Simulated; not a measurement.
# NNb, a composed functional: a self-consistent calculation at fixed positions

Program: an electronic-structure code (development build), plane waves with its own PAW datasets. The cell is a known structure type with other elements put in, at an estimated volume. It was generated, and needn't be a real material.

## Input

Lengths are in Å, energies in eV and positions fractional. Keys for the starting density, mixing and convergence are left out.

```yaml
crystal:
  lattice:
    - [3.50298336, 0.0, 0.0]
    - [0.0, 3.50298336, 0.0]
    - [0.0, 0.0, 3.50298336]
  atoms:
    - { symbol: "N", position: [0.0, 0.0, 0.0] }
    - { symbol: Nb, position: [0.5, 0.5, 0.5] }
kpoints:
  mp_grid: { grid: [5, 5, 5], shift: [0.5, 0.5, 0.5] }
magnetization:
  spin_polarized: false
scf:
  occupations: { method: gaussian, width: 0.2936 }
  lower_state_search: "off"
hamiltonian:
  pseudopotentials: { kind: paw }
  xc: { exchange: pbe, correlation: lda }
basis:
  ecutwfc: 420
```

## Result

- Free energy: -4984.3598 eV per cell, -2492.1799 eV per atom (its zero depends on the PAW datasets)
- Energy extrapolated to zero smearing: -4984.3130 eV per cell
- Valence electrons: 18
- k-points at the start of the run: 10
- Spin: not polarised

Electrons near each atom are the smooth valence density's integral over a sphere (radii in Å: N 1.02, Nb 1.40). The spheres may overlap, only waves up to 11 Å⁻¹ are summed, and the values aren't ionic charges.

| Atom | Electrons |
|---|---|
| N 1 | 4.33 |
| Nb 2 | 10.68 |

Long-wave Fourier components of the smooth valence density, as its integral over the cell times exp(-iG·r), in electrons:

| h k l | d, Å | Re | Im |
|---|---|---|---|
| 0 0 1 | 3.503 | -3.93 | 0.00 |
| 0 1 0 | 3.503 | -3.93 | 0.00 |
| 1 0 0 | 3.503 | -3.93 | 0.00 |
| 0 1 1 | 2.477 | 8.01 | 0.00 |
| 0 1 -1 | 2.477 | 8.01 | 0.00 |
| 1 0 1 | 2.477 | 8.01 | 0.00 |
| 1 0 -1 | 2.477 | 8.01 | 0.00 |
| 1 1 0 | 2.477 | 8.01 | 0.00 |
| 1 -1 0 | 2.477 | 8.01 | 0.00 |
| 1 1 1 | 2.022 | -1.88 | 0.00 |
| 1 1 -1 | 2.022 | -1.88 | 0.00 |
| 1 -1 1 | 2.022 | -1.88 | 0.00 |
| 1 -1 -1 | 2.022 | -1.88 | 0.00 |
| 0 0 2 | 1.752 | 4.44 | 0.00 |

This state isn't known to be the ground state.
